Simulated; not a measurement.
# Au3In3La3, r2SCANh: a self-consistent calculation at fixed positions

Program: an electronic-structure code (development build), plane waves with its own PAW datasets. The cell is strained, with displaced atoms. It was generated, and needn't be a real material.

## Input

Lengths are in Å, energies in eV and positions fractional. Keys for the starting density, mixing and convergence are left out.

```yaml
crystal:
  lattice:
    - [7.647493, -0.004852, -0.061222]
    - [-3.827949, 6.720071, -0.05254]
    - [-0.034188, -0.053617, 4.210571]
  atoms:
    - { symbol: Au, position: [0.007339, 0.010024, 0.49735] }
    - { symbol: In, position: [0.245262, 0.99555, 0.012532] }
    - { symbol: In, position: [0.742322, 0.745674, 0.005318] }
    - { symbol: In, position: [0.994578, 0.241542, 0.001113] }
    - { symbol: Au, position: [0.325037, 0.668979, 0.999771] }
    - { symbol: Au, position: [0.671386, 0.333069, 0.990859] }
    - { symbol: La, position: [0.589287, 0.007208, 0.501634] }
    - { symbol: La, position: [0.415849, 0.412695, 0.492074] }
    - { symbol: La, position: [0.002469, 0.589615, 0.491358] }
kpoints:
  mp_grid: { grid: [2, 2, 3], shift: [0, 0, 0] }
magnetization:
  spin_polarized: false
scf:
  occupations: { method: gaussian, width: 0.1775 }
hamiltonian:
  pseudopotentials: { kind: paw }
  xc: r2scanh
basis:
  ecutwfc: 500
```

## Result

The hybrid ran on the mesh above. Its free energy and density were then corrected to a 3×3×4 mesh, by adding the change that an r2SCAN run showed between the two meshes.

- Free energy: -75123.6497 eV per cell, -8347.0722 eV per atom (its zero depends on the PAW datasets)
- Valence electrons: 129
- k-points at the start of the run: 8
- Spin: not polarised

Electrons near each atom are the smooth valence density's integral over a sphere (radii in Å: Au 1.40, In 1.40, La 1.40). The spheres may overlap, only waves up to 11 Å⁻¹ are summed, and the values aren't ionic charges.

| Atom | Electrons |
|---|---|
| Au 1 | 18.02 |
| In 2 | 11.58 |
| In 3 | 11.55 |
| In 4 | 11.58 |
| Au 5 | 18.01 |
| Au 6 | 18.02 |
| La 7 | 8.20 |
| La 8 | 8.19 |
| La 9 | 8.20 |

Long-wave Fourier components of the smooth valence density, as its integral over the cell times exp(-iG·r), in electrons:

| h k l | d, Å | Re | Im |
|---|---|---|---|
| 0 1 0 | 6.716 | 5.90 | -0.92 |
| 1 -1 0 | 6.650 | 4.00 | -0.21 |
| 1 0 0 | 6.641 | 6.31 | -0.48 |
| 0 0 1 | 4.209 | 24.9 | -1.11 |
| 1 -2 0 | 3.866 | 25.4 | -5.15 |
| 1 1 0 | 3.861 | 27.6 | -9.04 |
| 2 -1 0 | 3.823 | 24.9 | 7.81 |
| 0 1 -1 | 3.608 | -15.2 | 2.17 |
| 1 0 -1 | 3.599 | -12.6 | 1.48 |
| 1 -1 -1 | 3.559 | -15.3 | 0.97 |
| 1 -1 1 | 3.554 | -15.6 | -1.00 |
| 0 1 1 | 3.527 | -13.3 | 0.56 |
| 1 0 1 | 3.513 | -14.9 | -0.07 |
| 0 2 0 | 3.358 | 0.07 | -2.83 |

This state isn't known to be the ground state.
